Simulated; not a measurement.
# Sr2NiBiO2, revPBE0: a self-consistent calculation at fixed positions

Program: an electronic-structure code (development build), plane waves with its own PAW datasets. The cell is a known structure type with other elements put in, at an estimated volume. It was generated, and needn't be a real material.

## Input

Lengths are in Å, energies in eV and positions fractional. Keys for the starting density, mixing and convergence are left out.

```yaml
crystal:
  lattice:
    - [2.015066, 3.490193, 0.0]
    - [-2.015066, 3.490193, 0.0]
    - [-2.015066, 1.163394, 9.519294]
  atoms:
    - { symbol: Sr, position: [0.7467, 0.5066, 0.2401] }
    - { symbol: Sr, position: [0.2533, 0.4934, 0.7599] }
    - { symbol: Ni, position: [0.5, 0.0, 0.5] }
    - { symbol: Bi, position: [0.0, 0.0, 0.0] }
    - { symbol: O, position: [0.436, 0.128, 0.308] }
    - { symbol: O, position: [0.564, 0.872, 0.692] }
kpoints:
  mp_grid: { grid: [4, 4, 1], shift: [0, 0, 0] }
magnetization:
  spin_polarized: false
scf:
  occupations: { method: fermi_dirac }
hamiltonian:
  pseudopotentials: { kind: paw }
  xc: revpbe0
basis:
  ecutwfc: 420
```

## Result

The hybrid ran on the mesh above. Its free energy and density were then corrected to a 5×5×2 mesh, by adding the change that a revPBE run showed between the two meshes.

- Free energy: -26485.2439 eV per cell, -4414.2073 eV per atom (its zero depends on the PAW datasets)
- Valence electrons: 65
- k-points at the start of the run: 7
- Spin: not polarised

Electrons near each atom are the smooth valence density's integral over a sphere (radii in Å: Sr 1.40, Ni 1.38, Bi 1.40, O 0.95). The spheres may overlap, only waves up to 11 Å⁻¹ are summed, and the values aren't ionic charges.

| Atom | Electrons |
|---|---|
| Sr 1 | 8.15 |
| Sr 2 | 8.15 |
| Ni 3 | 17.92 |
| Bi 4 | 12.92 |
| O 5 | 5.69 |
| O 6 | 5.69 |

Long-wave Fourier components of the smooth valence density, as its integral over the cell times exp(-iG·r), in electrons:

| h k l | d, Å | Re | Im |
|---|---|---|---|
| 0 0 1 | 9.519 | -6.47 | 0.00 |
| 0 0 2 | 4.760 | 5.12 | 0.00 |
| 0 1 1 | 3.464 | -14.5 | 0.00 |
| 1 0 0 | 3.464 | -14.6 | 0.00 |
| 1 1 0 | 3.464 | -14.6 | 0.00 |
| 1 0 -1 | 3.390 | 19.5 | 0.00 |
| 0 1 0 | 3.390 | 19.4 | 0.00 |
| 1 1 1 | 3.390 | 19.5 | 0.00 |
| 0 0 3 | 3.173 | 0.79 | 0.00 |
| 0 1 2 | 3.136 | 31.5 | 0.00 |
| 1 0 1 | 3.136 | 31.5 | 0.00 |
| 1 1 -1 | 3.136 | 31.5 | 0.00 |
| 0 1 -1 | 2.978 | -2.70 | 0.00 |
| 1 0 -2 | 2.978 | -2.77 | 0.00 |

This state isn't known to be the ground state.
